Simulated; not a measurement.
# O, r2SCAN: a self-consistent calculation at fixed positions

Program: an electronic-structure code (development build), plane waves with its own PAW datasets. The system is an isolated atom, molecule or cluster in a periodic box.

## Input

Lengths are in Å, energies in eV and positions fractional. Keys for the starting density, mixing and convergence are left out.

```yaml
crystal:
  lattice:
    - [10.763936, 0.0, 0.0]
    - [0.0, 11.126591, 0.0]
    - [0.0, 0.0, 10.915827]
  atoms:
    - { symbol: O, position: [0.782364, 0.642438, 0.084194] }
kpoints:
  mp_grid: { grid: [1, 1, 1], shift: [0.0, 0.0, 0.0] }
magnetization:
  spin_polarized: false
scf:
  occupations: { method: fermi_dirac }
  lower_state_search: "off"
hamiltonian:
  pseudopotentials: { kind: paw }
  xc: r2scan
basis:
  ecutwfc: 500
```

## Result

- Free energy: -560.6442 eV per cell, -560.6442 eV per atom (its zero depends on the PAW datasets)
- Energy extrapolated to zero smearing: -560.4533 eV per cell
- Valence electrons: 6
- k-points at the start of the run: 1
- Spin: not polarised

Electrons near each atom are the smooth valence density's integral over a sphere (radii in Å: O 0.95). The spheres may overlap, only waves up to 11 Å⁻¹ are summed, and the values aren't ionic charges.

| Atom | Electrons |
|---|---|
| O 1 | 5.02 |

Long-wave Fourier components of the smooth valence density, as its integral over the cell times exp(-iG·r), in electrons:

| h k l | d, Å | Re | Im |
|---|---|---|---|
| 0 1 0 | 11.127 | -3.65 | 4.55 |
| 0 0 1 | 10.916 | 5.03 | -2.94 |
| 1 0 0 | 10.764 | 1.18 | 5.70 |
| 0 1 1 | 7.792 | -0.83 | 5.60 |
| 0 1 -1 | 7.792 | -5.29 | 2.03 |
| 1 1 0 | 7.736 | -5.04 | -2.58 |
| 1 -1 0 | 7.736 | 3.61 | -4.36 |
| 1 0 1 | 7.664 | 3.78 | 4.20 |
| 1 0 -1 | 7.664 | -1.81 | 5.36 |
| 1 1 1 | 6.312 | -5.49 | 0.31 |
| 1 1 -1 | 6.312 | -2.97 | -4.63 |
| 1 -1 1 | 6.312 | 0.89 | -5.43 |
| 1 -1 -1 | 6.312 | 5.16 | -1.89 |
| 0 2 0 | 5.563 | -1.17 | -5.24 |

This state isn't known to be the ground state.
